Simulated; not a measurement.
# Pd3Nb, a composed functional: a self-consistent calculation at fixed positions

Program: an electronic-structure code (development build), plane waves with its own PAW datasets. The cell is a known structure type with other elements put in, at an estimated volume. It was generated, and needn't be a real material.

## Input

Lengths are in Å, energies in eV and positions fractional. Keys for the starting density, mixing and convergence are left out.

```yaml
crystal:
  lattice:
    - [3.974212, 0.0, 0.0]
    - [0.0, 3.974212, 0.0]
    - [0.0, 0.0, 3.974212]
  atoms:
    - { symbol: Pd, position: [0.0, 0.5, 0.5] }
    - { symbol: Pd, position: [0.5, 0.0, 0.5] }
    - { symbol: Pd, position: [0.5, 0.5, 0.0] }
    - { symbol: Nb, position: [0.0, 0.0, 0.0] }
kpoints:
  mp_grid: { grid: [5, 5, 5], shift: [0.0, 0.0, 0.0] }
magnetization:
  spin_polarized: false
scf:
  occupations: { method: fermi_dirac }
  lower_state_search: "off"
hamiltonian:
  pseudopotentials: { kind: paw }
  xc:
    exchange: { pbe: { weight: 1.0, kappa: 0.993, mu: 0.129 } }
    correlation: pbe
basis:
  ecutwfc: 420
```

## Result

- Free energy: -25204.5161 eV per cell, -6301.1290 eV per atom (its zero depends on the PAW datasets)
- Energy extrapolated to zero smearing: -25204.4212 eV per cell
- Valence electrons: 67
- k-points at the start of the run: 10
- Spin: not polarised

Electrons near each atom are the smooth valence density's integral over a sphere (radii in Å: Pd 1.40, Nb 1.40). The spheres may overlap, only waves up to 11 Å⁻¹ are summed, and the values aren't ionic charges.

| Atom | Electrons |
|---|---|
| Pd 1 | 17.42 |
| Pd 2 | 17.42 |
| Pd 3 | 17.42 |
| Nb 4 | 11.23 |

Long-wave Fourier components of the smooth valence density, as the integral over the cell of the density times exp(-iG·r), in electrons:

| h k l | d, Å | Re | Im |
|---|---|---|---|
| 0 0 1 | 3.974 | -5.23 | 0.00 |
| 0 1 0 | 3.974 | -5.23 | 0.00 |
| 1 0 0 | 3.974 | -5.23 | 0.00 |
| 0 1 1 | 2.810 | -4.78 | 0.00 |
| 0 1 -1 | 2.810 | -4.78 | 0.00 |
| 1 0 1 | 2.810 | -4.78 | 0.00 |
| 1 0 -1 | 2.810 | -4.78 | 0.00 |
| 1 1 0 | 2.810 | -4.78 | 0.00 |
| 1 -1 0 | 2.810 | -4.78 | 0.00 |
| 1 1 1 | 2.295 | 31.2 | 0.00 |
| 1 1 -1 | 2.295 | 31.2 | 0.00 |
| 1 -1 1 | 2.295 | 31.2 | 0.00 |
| 1 -1 -1 | 2.295 | 31.2 | 0.00 |
| 0 0 2 | 1.987 | 25.5 | 0.00 |

This state isn't known to be the ground state.
